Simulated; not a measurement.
# GdPd2Al3, PBE +U: a self-consistent calculation at fixed positions

Program: an electronic-structure code (development build), plane waves with its own PAW datasets. The cell is strained, with displaced atoms. It was generated, and needn't be a real material.

## Input

Lengths are in Å, energies in eV and positions fractional. Keys for the starting density, mixing and convergence are left out.

```yaml
crystal:
  lattice:
    - [5.467511, -0.036101, 0.019838]
    - [-2.76502, 4.760839, 0.052666]
    - [0.01543, 0.056207, 4.31196]
  atoms:
    - { symbol: Gd, position: [0.009038, 0.015027, 0.98926] }
    - { symbol: Pd, position: [0.320949, 0.666612, 0.011257] }
    - { symbol: Pd, position: [0.679211, 0.3369, 0.007516] }
    - { symbol: Al, position: [0.525698, 0.023017, 0.480935] }
    - { symbol: Al, position: [0.487031, 0.492444, 0.474702] }
    - { symbol: Al, position: [0.012288, 0.524475, 0.516938] }
kpoints:
  mp_grid: { grid: [4, 4, 4], shift: [0.0, 0.0, 0.5] }
magnetization:
  spin_polarized: true
scf:
  occupations: { method: fermi_dirac }
hamiltonian:
  pseudopotentials: { kind: paw }
  xc: pbe
  hubbard:
    projectors: all-electron-ortho-atomic
    sites: [{ species: Gd, l: f, u_eff: 2.07 }]
basis:
  ecutwfc: 420
```

## Result

- Free energy: -24895.1492 eV per cell, -4149.1915 eV per atom (its zero depends on the PAW datasets)
- Energy extrapolated to zero smearing: -24895.0976 eV per cell
- Valence electrons: 63
- k-points at the start of the run: 32
- Spin: collinear
- Total spin moment of the cell: about 7.2 μB

Electrons near each atom are the smooth valence density's integral over a sphere (radii in Å: Gd 1.40, Pd 1.40, Al 1.40). The spheres may overlap, only waves up to 11 Å⁻¹ are summed, and the values aren't ionic charges. The spin moments are the program's own, from other spheres that don't overlap.

| Atom | Electrons | Spin moment, μB |
|---|---|---|
| Gd 1 | 15.61 | 7.07 |
| Pd 2 | 17.40 | -0.01 |
| Pd 3 | 17.42 | -0.01 |
| Al 4 | 2.22 | -0.01 |
| Al 5 | 2.18 | -0.01 |
| Al 6 | 2.25 | 0.00 |

Eigenvalues of the Hubbard occupation matrices (spin up; spin down):

- Gd 1 4f: 1.00 1.00 1.00 1.00 1.00 1.00 1.00; 0.01 0.01 0.01 0.01 0.01 0.01 0.01

Long-wave Fourier components of the smooth valence density, as its integral over the cell times exp(-iG·r), in electrons:

| h k l | d, Å | Re | Im |
|---|---|---|---|
| 1 -1 0 | 4.764 | -4.35 | 0.31 |
| 0 1 0 | 4.741 | -2.98 | -1.22 |
| 1 0 0 | 4.709 | -0.55 | -0.79 |
| 0 0 1 | 4.311 | 38.1 | -1.06 |
| 0 1 1 | 3.232 | -0.67 | 0.56 |
| 1 0 1 | 3.211 | 0.76 | 1.04 |
| 1 -1 -1 | 3.207 | -2.30 | -1.19 |
| 1 -1 1 | 3.186 | -1.88 | 1.73 |
| 1 0 -1 | 3.149 | 1.11 | -2.19 |
| 0 1 -1 | 3.149 | -1.32 | -2.28 |
| 1 -2 0 | 2.752 | 30.7 | 1.72 |
| 2 -1 0 | 2.733 | 30.4 | -0.04 |
| 1 1 0 | 2.721 | 30.3 | -1.44 |
| 2 -2 0 | 2.382 | 1.24 | 0.48 |

This state isn't known to be the ground state.
